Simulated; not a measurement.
# Ta2O9SrBa3, PBE: a self-consistent calculation at fixed positions

Program: an electronic-structure code (development build), plane waves with its own PAW datasets. The cell is strained, with displaced atoms. It was generated, and needn't be a real material.

## Input

Lengths are in Å, energies in eV and positions fractional. Keys for the starting density, mixing and convergence are left out.

```yaml
crystal:
  lattice:
    - [2.994964, 5.246593, 0.006899]
    - [-3.015961, 5.258716, 0.029054]
    - [-0.027815, 0.02606, 7.610187]
  atoms:
    - { symbol: Ta, position: [0.342593, 0.345684, 0.173755] }
    - { symbol: Ta, position: [0.656908, 0.675009, 0.830059] }
    - { symbol: O, position: [0.15288, 0.674866, 0.332591] }
    - { symbol: O, position: [0.166361, 0.163833, 0.346916] }
    - { symbol: O, position: [0.676575, 0.168575, 0.327354] }
    - { symbol: O, position: [0.844439, 0.323924, 0.680374] }
    - { symbol: O, position: [0.338535, 0.830473, 0.659609] }
    - { symbol: O, position: [0.834292, 0.826975, 0.676001] }
    - { symbol: Sr, position: [0.99315, 0.008032, 0.492622] }
    - { symbol: Ba, position: [0.985148, 0.007904, 0.99557] }
    - { symbol: O, position: [0.503644, 0.508253, 0.014129] }
    - { symbol: O, position: [0.992707, 0.530559, 0.99796] }
    - { symbol: O, position: [0.509542, 0.995701, 0.997955] }
    - { symbol: Ba, position: [0.336829, 0.323971, 0.658514] }
    - { symbol: Ba, position: [0.657343, 0.664535, 0.329919] }
kpoints:
  mp_grid: { grid: [4, 4, 3], shift: [0.5, 0.5, 0.0] }
magnetization:
  spin_polarized: false
scf:
  occupations: { method: fermi_dirac }
  lower_state_search: "off"
hamiltonian:
  pseudopotentials: { kind: paw }
  xc: pbe
basis:
  ecutwfc: 420
```

## Result

- Free energy: -46381.0818 eV per cell, -3092.0721 eV per atom (its zero depends on the PAW datasets)
- Energy extrapolated to zero smearing: -46381.0818 eV per cell
- Valence electrons: 120
- k-points at the start of the run: 24
- Spin: not polarised

Electrons near each atom are the smooth valence density's integral over a sphere (radii in Å: Ta 1.40, O 0.95, Sr 1.40, Ba 1.40). The spheres may overlap, only waves up to 11 Å⁻¹ are summed, and the values aren't ionic charges.

| Atom | Electrons |
|---|---|
| Ta 1 | 10.98 |
| Ta 2 | 11.11 |
| O 3 | 5.64 |
| O 4 | 5.64 |
| O 5 | 5.68 |
| O 6 | 5.63 |
| O 7 | 5.64 |
| O 8 | 5.64 |
| Sr 9 | 8.93 |
| Ba 10 | 7.34 |
| O 11 | 5.67 |
| O 12 | 5.62 |
| O 13 | 5.63 |
| Ba 14 | 7.33 |
| Ba 15 | 7.33 |

Long-wave Fourier components of the smooth valence density, as its integral over the cell times exp(-iG·r), in electrons:

| h k l | d, Å | Re | Im |
|---|---|---|---|
| 0 0 1 | 7.610 | 1.94 | -0.52 |
| 1 1 0 | 5.253 | -0.80 | 0.61 |
| 0 1 0 | 5.226 | -1.76 | 1.37 |
| 1 0 0 | 5.208 | -2.69 | 1.82 |
| 1 1 1 | 4.337 | 4.08 | -1.11 |
| 0 1 1 | 4.328 | -23.2 | 3.61 |
| 1 1 -1 | 4.309 | -23.2 | 4.14 |
| 1 0 -1 | 4.304 | 1.79 | 1.92 |
| 1 0 1 | 4.292 | -23.1 | 3.14 |
| 0 1 -1 | 4.288 | 1.63 | 0.76 |
| 0 0 2 | 3.805 | -3.29 | 0.81 |
| 1 1 2 | 3.091 | 14.7 | -0.82 |
| 0 1 2 | 3.090 | 0.05 | 2.55 |
| 1 0 -2 | 3.077 | 15.0 | -3.73 |

This state isn't known to be the ground state.
